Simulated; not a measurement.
# As4Li4Be3N, a composed functional: a self-consistent calculation at fixed positions

Program: an electronic-structure code (development build), plane waves with its own PAW datasets. The cell is a crystal's, with a point defect. It was generated, and needn't be a real material.

## Input

Lengths are in Å, energies in eV and positions fractional. Keys for the starting density, mixing and convergence are left out.

```yaml
crystal:
  lattice:
    - [7.587713, -0.133777, -0.074518]
    - [-0.066888, 3.744436, 0.042382]
    - [-0.061807, 0.070305, 6.234019]
  atoms:
    - { symbol: As, position: [0.992222, 0.505732, 0.769249] }
    - { symbol: As, position: [0.481227, 0.447072, 0.773264] }
    - { symbol: As, position: [0.251713, 0.046831, 0.235089] }
    - { symbol: As, position: [0.735964, 0.988484, 0.226603] }
    - { symbol: Li, position: [0.980267, 0.509676, 0.359417] }
    - { symbol: Li, position: [0.49263, 0.532303, 0.37235] }
    - { symbol: Li, position: [0.2375, 0.062238, 0.646077] }
    - { symbol: Li, position: [0.727145, 0.967746, 0.645722] }
    - { symbol: Be, position: [0.040523, 0.996164, 0.989511] }
    - { symbol: "N", position: [0.519, 0.99972, 0.998456] }
    - { symbol: Be, position: [0.242773, 0.462247, 0.00212] }
    - { symbol: Be, position: [0.745425, 0.527557, 0.040869] }
kpoints:
  mp_grid: { grid: [3, 5, 3], shift: [0.5, 0.0, 0.0] }
magnetization:
  spin_polarized: false
scf:
  occupations: { method: fermi_dirac }
  lower_state_search: "off"
hamiltonian:
  pseudopotentials: { kind: paw }
  xc: { exchange: r2scan, correlation: pbe }
total_charge: 2
basis:
  ecutwfc: 500
```

## Result

- Free energy: -20956.6902 eV per cell, -1746.3909 eV per atom (its zero depends on the PAW datasets)
- Energy extrapolated to zero smearing: -20956.6453 eV per cell
- Valence electrons: 81
- k-points at the start of the run: 23
- Spin: not polarised

Electrons near each atom are the smooth valence density's integral over a sphere (radii in Å: As 1.40, Li 1.40, Be 1.31, N 1.02). The spheres may overlap, only waves up to 11 Å⁻¹ are summed, and the values aren't ionic charges.

| Atom | Electrons |
|---|---|
| As 1 | 14.10 |
| As 2 | 13.95 |
| As 3 | 14.08 |
| As 4 | 14.18 |
| Li 5 | 2.57 |
| Li 6 | 2.63 |
| Li 7 | 2.70 |
| Li 8 | 2.53 |
| Be 9 | 1.87 |
| N 10 | 4.42 |
| Be 11 | 1.96 |
| Be 12 | 1.81 |

Long-wave Fourier components of the smooth valence density, as its integral over the cell times exp(-iG·r), in electrons:

| h k l | d, Å | Re | Im |
|---|---|---|---|
| 1 0 0 | 7.583 | -4.45 | -0.70 |
| 0 0 1 | 6.232 | 9.22 | -0.04 |
| 1 0 -1 | 4.861 | -4.39 | -0.77 |
| 1 0 1 | 4.770 | -2.03 | 1.81 |
| 2 0 0 | 3.792 | 2.45 | 0.34 |
| 0 1 0 | 3.742 | 2.86 | -5.68 |
| 1 -1 0 | 3.404 | 1.06 | -2.22 |
| 1 1 0 | 3.310 | -10.6 | 4.66 |
| 2 0 -1 | 3.267 | 6.55 | -37.0 |
| 0 1 1 | 3.240 | 4.42 | -35.7 |
| 2 0 1 | 3.212 | -1.16 | 35.0 |
| 0 1 -1 | 3.177 | 1.55 | 33.8 |
| 0 0 2 | 3.116 | -36.3 | 0.47 |
| 1 -1 -1 | 3.024 | -5.77 | 2.37 |

This state isn't known to be the ground state.
